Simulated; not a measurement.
# SbBr, PBE: a self-consistent calculation at fixed positions

Program: an electronic-structure code (development build), plane waves with its own PAW datasets. The cell is a known structure type with other elements put in, then strained and with its atoms displaced. It was generated, and needn't be a real material.

## Input

Lengths are in Å, energies in eV and positions fractional. Keys for the starting density, mixing and convergence are left out.

```yaml
crystal:
  lattice:
    - [-0.009934, 3.239286, 3.233261]
    - [3.230834, -0.005618, 3.228946]
    - [3.226942, 3.231078, -0.001726]
  atoms:
    - { symbol: Sb, position: [0.211776, 0.282835, 0.249214] }
    - { symbol: Br, position: [0.030868, 0.970616, 0.060673] }
kpoints:
  mp_grid: { grid: [5, 5, 5], shift: [0.0, 0.0, 0.5] }
magnetization:
  spin_polarized: false
scf:
  occupations: { method: fermi_dirac }
  lower_state_search: "off"
hamiltonian:
  pseudopotentials: { kind: paw }
  xc: pbe
basis:
  ecutwfc: 420
```

## Result

- Free energy: -9266.1486 eV per cell, -4633.0743 eV per atom (its zero depends on the PAW datasets)
- Energy extrapolated to zero smearing: -9266.1236 eV per cell
- Valence electrons: 22
- k-points at the start of the run: 63
- Spin: not polarised

Electrons near each atom are the smooth valence density's integral over a sphere (radii in Å: Sb 1.40, Br 1.40). The spheres may overlap, only waves up to 11 Å⁻¹ are summed, and the values aren't ionic charges.

| Atom | Electrons |
|---|---|
| Sb 1 | 13.04 |
| Br 2 | 6.15 |

Long-wave Fourier components of the smooth valence density, as its integral over the cell times exp(-iG·r), in electrons:

| h k l | d, Å | Re | Im |
|---|---|---|---|
| 1 0 0 | 3.744 | 6.23 | -10.8 |
| 0 1 0 | 3.737 | 1.68 | -9.45 |
| 0 0 1 | 3.731 | 3.62 | -11.7 |
| 1 1 1 | 3.728 | 3.17 | 8.89 |
| 1 0 1 | 3.238 | -6.41 | -4.06 |
| 0 1 1 | 3.234 | -6.06 | 1.25 |
| 1 1 0 | 3.232 | -6.18 | -0.35 |
| 1 -1 0 | 2.293 | 7.49 | 2.40 |
| 2 1 1 | 2.288 | 7.74 | 1.07 |
| 1 0 -1 | 2.288 | 7.97 | 1.84 |
| 0 1 -1 | 2.287 | 7.86 | -0.65 |
| 1 2 1 | 2.284 | 8.26 | -1.46 |
| 1 1 2 | 2.283 | 7.81 | -0.71 |
| 2 0 1 | 1.955 | -2.19 | 4.54 |

This state isn't known to be the ground state.
